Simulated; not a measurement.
# S2CuLa, a composed functional: a self-consistent calculation at fixed positions

Program: an electronic-structure code (development build), plane waves with its own PAW datasets. The cell is a known structure type with other elements put in, then strained and with its atoms displaced. It was generated, and needn't be a real material.

## Input

Lengths are in Å, energies in eV and positions fractional. Keys for the starting density, mixing and convergence are left out.

```yaml
crystal:
  lattice:
    - [1.952178, 3.397612, 0.0049]
    - [-1.949876, 3.396283, 0.001717]
    - [0.005199, 0.00624, 6.398887]
  atoms:
    - { symbol: S, position: [0.307316, 0.321448, 0.785273] }
    - { symbol: S, position: [0.620393, 0.675506, 0.280634] }
    - { symbol: Cu, position: [0.306855, 0.364439, 0.41484], spin: 1.0 }
    - { symbol: La, position: [0.032212, 0.968596, 0.015246] }
kpoints:
  mp_grid: { grid: [3, 3, 2], shift: [0, 0, 0] }
magnetization:
  spin_polarized: true
scf:
  occupations: { method: methfessel_paxton, width: 0.0713 }
hamiltonian:
  pseudopotentials: { kind: paw }
  xc: { preset: r2scan0, exx: 0.373 }
basis:
  ecutwfc: 500
```

## Result

The hybrid ran on the mesh above. Its free energy and density were then corrected to a 5×5×3 mesh, by adding the change that an r2SCAN run showed between the two meshes.

- Free energy: -14709.8290 eV per cell, -3677.4573 eV per atom (its zero depends on the PAW datasets)
- Valence electrons: 42
- k-points at the start of the run: 10
- Spin: collinear, with every site's spin moment under 0.01 μB

Electrons near each atom are the smooth valence density's integral over a sphere (radii in Å: S 1.32, Cu 1.40, La 1.40). The spheres may overlap, only waves up to 11 Å⁻¹ are summed, and the values aren't ionic charges.

| Atom | Electrons |
|---|---|
| S 1 | 5.58 |
| S 2 | 5.59 |
| Cu 3 | 18.57 |
| La 4 | 8.30 |

Long-wave Fourier components of the smooth valence density, as its integral over the cell times exp(-iG·r), in electrons:

| h k l | d, Å | Re | Im |
|---|---|---|---|
| 0 0 1 | 6.399 | -6.75 | -9.82 |
| 1 1 0 | 3.397 | -5.66 | 12.7 |
| 1 0 0 | 3.385 | -4.18 | -16.2 |
| 0 1 0 | 3.383 | -8.31 | -10.6 |
| 0 0 2 | 3.199 | 6.10 | 14.8 |
| 1 1 1 | 3.003 | 11.8 | -8.12 |
| 1 1 -1 | 2.998 | 7.45 | -12.3 |
| 1 0 1 | 2.995 | 5.56 | 13.3 |
| 0 1 -1 | 2.991 | 13.0 | 4.65 |
| 0 1 1 | 2.990 | 11.3 | 13.8 |
| 1 0 -1 | 2.989 | 11.3 | 6.81 |
| 1 1 2 | 2.331 | -9.34 | -0.64 |
| 1 0 2 | 2.328 | 12.5 | -10.9 |
| 1 1 -2 | 2.327 | 10.7 | 12.2 |

This state isn't known to be the ground state.
